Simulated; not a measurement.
# F4K2Co2, a composed functional: a self-consistent calculation at fixed positions

Program: an electronic-structure code (development build), plane waves with its own PAW datasets. The cell is a known structure type with other elements put in, at an estimated volume. It was generated, and needn't be a real material.

## Input

Lengths are in Å, energies in eV and positions fractional. Keys for the starting density, mixing and convergence are left out.

```yaml
crystal:
  lattice:
    - [3.983262, 0.0, 0.0]
    - [0.0, 3.983262, 0.0]
    - [0.0, 0.0, 8.265451]
  atoms:
    - { symbol: F, position: [0.75, 0.25, 0.0] }
    - { symbol: F, position: [0.25, 0.75, 0.0] }
    - { symbol: K, position: [0.25, 0.25, 0.6598] }
    - { symbol: K, position: [0.75, 0.75, 0.3402] }
    - { symbol: Co, position: [0.25, 0.25, 0.0768] }
    - { symbol: Co, position: [0.75, 0.75, 0.9232] }
    - { symbol: F, position: [0.25, 0.25, 0.3188] }
    - { symbol: F, position: [0.75, 0.75, 0.6812] }
kpoints:
  mp_grid: { grid: [5, 5, 2], shift: [0.0, 0.0, 0.0] }
magnetization:
  spin_polarized: false
scf:
  occupations: { method: fermi_dirac }
  lower_state_search: "off"
hamiltonian:
  pseudopotentials: { kind: paw }
  xc: { exchange: r2scan, correlation: pbe }
basis:
  ecutwfc: 500
```

## Result

- Free energy: -16584.9488 eV per cell, -2073.1186 eV per atom (its zero depends on the PAW datasets)
- Energy extrapolated to zero smearing: -16584.7649 eV per cell
- Valence electrons: 80
- k-points at the start of the run: 12
- Spin: not polarised

Electrons near each atom are the smooth valence density's integral over a sphere (radii in Å: F 0.96, K 1.40, Co 1.39). The spheres may overlap, only waves up to 11 Å⁻¹ are summed, and the values aren't ionic charges.

| Atom | Electrons |
|---|---|
| F 1 | 6.76 |
| F 2 | 6.76 |
| K 3 | 7.84 |
| K 4 | 7.84 |
| Co 5 | 16.53 |
| Co 6 | 16.53 |
| F 7 | 6.74 |
| F 8 | 6.74 |

Long-wave Fourier components of the smooth valence density, as its integral over the cell times exp(-iG·r), in electrons:

| h k l | d, Å | Re | Im |
|---|---|---|---|
| 0 0 1 | 8.265 | 27.9 | 0.00 |
| 0 0 2 | 4.133 | 15.0 | 0.00 |
| 0 1 1 | 3.588 | -13.8 | 0.00 |
| 0 1 -1 | 3.588 | 13.8 | 0.00 |
| 1 0 1 | 3.588 | -13.8 | 0.00 |
| 1 0 -1 | 3.588 | 13.8 | 0.00 |
| 0 1 2 | 2.868 | -20.7 | 0.00 |
| 0 1 -2 | 2.868 | 20.7 | 0.00 |
| 1 0 2 | 2.868 | -20.7 | 0.00 |
| 1 0 -2 | 2.868 | 20.7 | 0.00 |
| 1 1 0 | 2.817 | -34.3 | 0.00 |
| 1 -1 0 | 2.817 | 34.3 | 0.00 |
| 0 0 3 | 2.755 | 32.8 | 0.00 |
| 1 1 1 | 2.666 | -1.68 | 0.00 |

This state isn't known to be the ground state.
